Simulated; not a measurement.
# Eu2Zn10, PBE: a self-consistent calculation at fixed positions

Program: an electronic-structure code (development build), plane waves with its own PAW datasets. The cell matches entry 1524570 of the Crystallography Open Database, at 0.989 times its volume per atom.

## Input

Lengths are in Å, energies in eV and positions fractional. Keys for the starting density, mixing and convergence are left out.

```yaml
crystal:
  lattice:
    - [5.43431692, 0.0, 0.0]
    - [-5.43431692, 9.41250792, 0.0]
    - [0.0, 0.0, 4.26953575]
  atoms:
    - { symbol: Eu, position: [0.0, 0.0, 0.0], spin: 7.0 }
    - { symbol: Eu, position: [0.0, 0.5, 0.0], spin: -7.0 }
    - { symbol: Zn, position: [0.5, 0.0, 0.5] }
    - { symbol: Zn, position: [0.5, 0.5, 0.5] }
    - { symbol: Zn, position: [0.5, 0.25, 0.5] }
    - { symbol: Zn, position: [0.5, 0.75, 0.5] }
    - { symbol: Zn, position: [0.0, 0.25, 0.5] }
    - { symbol: Zn, position: [0.0, 0.75, 0.5] }
    - { symbol: Zn, position: [0.3333, 0.33335, 0.0] }
    - { symbol: Zn, position: [0.3333, 0.83335, 0.0] }
    - { symbol: Zn, position: [0.6666, 0.16665, 0.0] }
    - { symbol: Zn, position: [0.6666, 0.66665, 0.0] }
kpoints:
  mp_grid: { grid: [4, 2, 4], shift: [0.0, 0.0, 0.0] }
magnetization:
  spin_polarized: true
scf:
  occupations: { method: fermi_dirac }
  lower_state_search: "off"
hamiltonian:
  pseudopotentials: { kind: paw }
  xc: pbe
basis:
  ecutwfc: 420
```

## Result

- Free energy: -50726.4780 eV per cell, -4227.2065 eV per atom (its zero depends on the PAW datasets)
- Energy extrapolated to zero smearing: -50726.3356 eV per cell
- Valence electrons: 154
- k-points at the start of the run: 15
- Spin: collinear
- Total spin moment of the cell: about 0.0 μB

Electrons near each atom are the smooth valence density's integral over a sphere (radii in Å: Eu 1.40, Zn 1.40). The spheres may overlap, only waves up to 11 Å⁻¹ are summed, and the values aren't ionic charges. The spin moments are the program's own, from other spheres that don't overlap.

| Atom | Electrons | Spin moment, μB |
|---|---|---|
| Eu 1 | 14.74 | 6.72 |
| Eu 2 | 14.74 | -6.72 |
| Zn 3 | 11.34 | 0.00 |
| Zn 4 | 11.34 | 0.00 |
| Zn 5 | 11.34 | 0.00 |
| Zn 6 | 11.34 | 0.00 |
| Zn 7 | 11.34 | 0.00 |
| Zn 8 | 11.34 | 0.00 |
| Zn 9 | 11.36 | 0.00 |
| Zn 10 | 11.36 | 0.00 |
| Zn 11 | 11.36 | 0.00 |
| Zn 12 | 11.36 | 0.00 |

Long-wave Fourier components of the smooth valence density, as its integral over the cell times exp(-iG·r), in electrons:

| h k l | d, Å | Re | Im |
|---|---|---|---|
| 1 0 0 | 4.706 | -14.7 | -0.01 |
| 1 -2 0 | 4.706 | -14.7 | -0.01 |
| 0 2 0 | 4.706 | -14.7 | 0.00 |
| 0 0 1 | 4.269 | 4.98 | 0.00 |
| 1 0 1 | 3.162 | 20.2 | -0.01 |
| 1 0 -1 | 3.162 | 20.2 | -0.01 |
| 1 -2 1 | 3.162 | 20.2 | -0.01 |
| 1 -2 -1 | 3.162 | 20.2 | -0.01 |
| 0 2 1 | 3.162 | 20.2 | 0.00 |
| 0 2 -1 | 3.162 | 20.2 | 0.00 |
| 2 -2 0 | 2.717 | 33.5 | 0.02 |
| 1 2 0 | 2.717 | 33.5 | 0.01 |
| 1 -4 0 | 2.717 | 33.5 | 0.01 |
| 2 0 0 | 2.353 | 43.9 | -0.01 |

This state isn't known to be the ground state.
